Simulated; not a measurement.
# Sn2Lu2Pd4, a composed functional: a self-consistent calculation at fixed positions

Program: an electronic-structure code (development build), plane waves with its own PAW datasets. The cell is strained, with displaced atoms. It was generated, and needn't be a real material.

## Input

Lengths are in Å, energies in eV and positions fractional. Keys for the starting density, mixing and convergence are left out.

```yaml
crystal:
  lattice:
    - [-6.662978, 3.539616, 3.083391]
    - [3.431451, -0.053161, 3.336478]
    - [3.239532, 3.216944, 0.138758]
  atoms:
    - { symbol: Sn, position: [0.270083, 0.754343, 0.734946] }
    - { symbol: Sn, position: [0.749983, 0.252268, 0.24574] }
    - { symbol: Lu, position: [0.988096, 0.019007, 0.988838] }
    - { symbol: Lu, position: [0.496376, 0.502822, 0.492005] }
    - { symbol: Pd, position: [0.120963, 0.378106, 0.385647] }
    - { symbol: Pd, position: [0.627364, 0.891367, 0.887684] }
    - { symbol: Pd, position: [0.359616, 0.111362, 0.130558] }
    - { symbol: Pd, position: [0.870356, 0.64287, 0.61364] }
kpoints:
  mp_grid: { grid: [1, 3, 3], shift: [0, 0, 0] }
magnetization:
  spin_polarized: false
scf:
  occupations: { method: fermi_dirac, width: 0.0164 }
hamiltonian:
  pseudopotentials: { kind: paw }
  xc: { preset: r2scan0, exx: 0.081 }
basis:
  ecutwfc: 500
```

## Result

The hybrid ran on the mesh above. Its free energy and density were then corrected to a 3×5×5 mesh, by adding the change that an r2SCAN run showed between the two meshes.

- Free energy: -69509.8845 eV per cell, -8688.7356 eV per atom (its zero depends on the PAW datasets)
- Valence electrons: 150
- k-points at the start of the run: 5
- Spin: not polarised

Electrons near each atom are the smooth valence density's integral over a sphere (radii in Å: Sn 1.40, Lu 1.40, Pd 1.40). The spheres may overlap, only waves up to 11 Å⁻¹ are summed, and the values aren't ionic charges.

| Atom | Electrons |
|---|---|
| Sn 1 | 12.44 |
| Sn 2 | 12.42 |
| Lu 3 | 23.02 |
| Lu 4 | 23.01 |
| Pd 5 | 17.45 |
| Pd 6 | 17.54 |
| Pd 7 | 17.52 |
| Pd 8 | 17.47 |

Long-wave Fourier components of the smooth valence density, as its integral over the cell times exp(-iG·r), in electrons:

| h k l | d, Å | Re | Im |
|---|---|---|---|
| 1 0 0 | 7.652 | -0.33 | 1.04 |
| 1 -1 -1 | 4.013 | 0.81 | 2.68 |
| 0 1 0 | 3.973 | 2.75 | -0.95 |
| 1 -1 0 | 3.915 | 19.3 | 5.48 |
| 0 0 1 | 3.871 | -1.60 | -0.86 |
| 0 1 1 | 3.837 | 23.1 | -1.35 |
| 2 0 0 | 3.826 | 16.2 | 5.96 |
| 1 0 -1 | 3.624 | 18.3 | 1.91 |
| 2 -1 -1 | 3.325 | 3.27 | -5.81 |
| 1 0 1 | 3.306 | 3.52 | 3.60 |
| 1 1 0 | 3.233 | 3.83 | -2.02 |
| 2 -1 0 | 3.142 | 1.91 | 3.95 |
| 1 1 1 | 3.045 | -1.61 | -0.66 |
| 2 0 -1 | 2.891 | 0.10 | -0.70 |

This state isn't known to be the ground state.
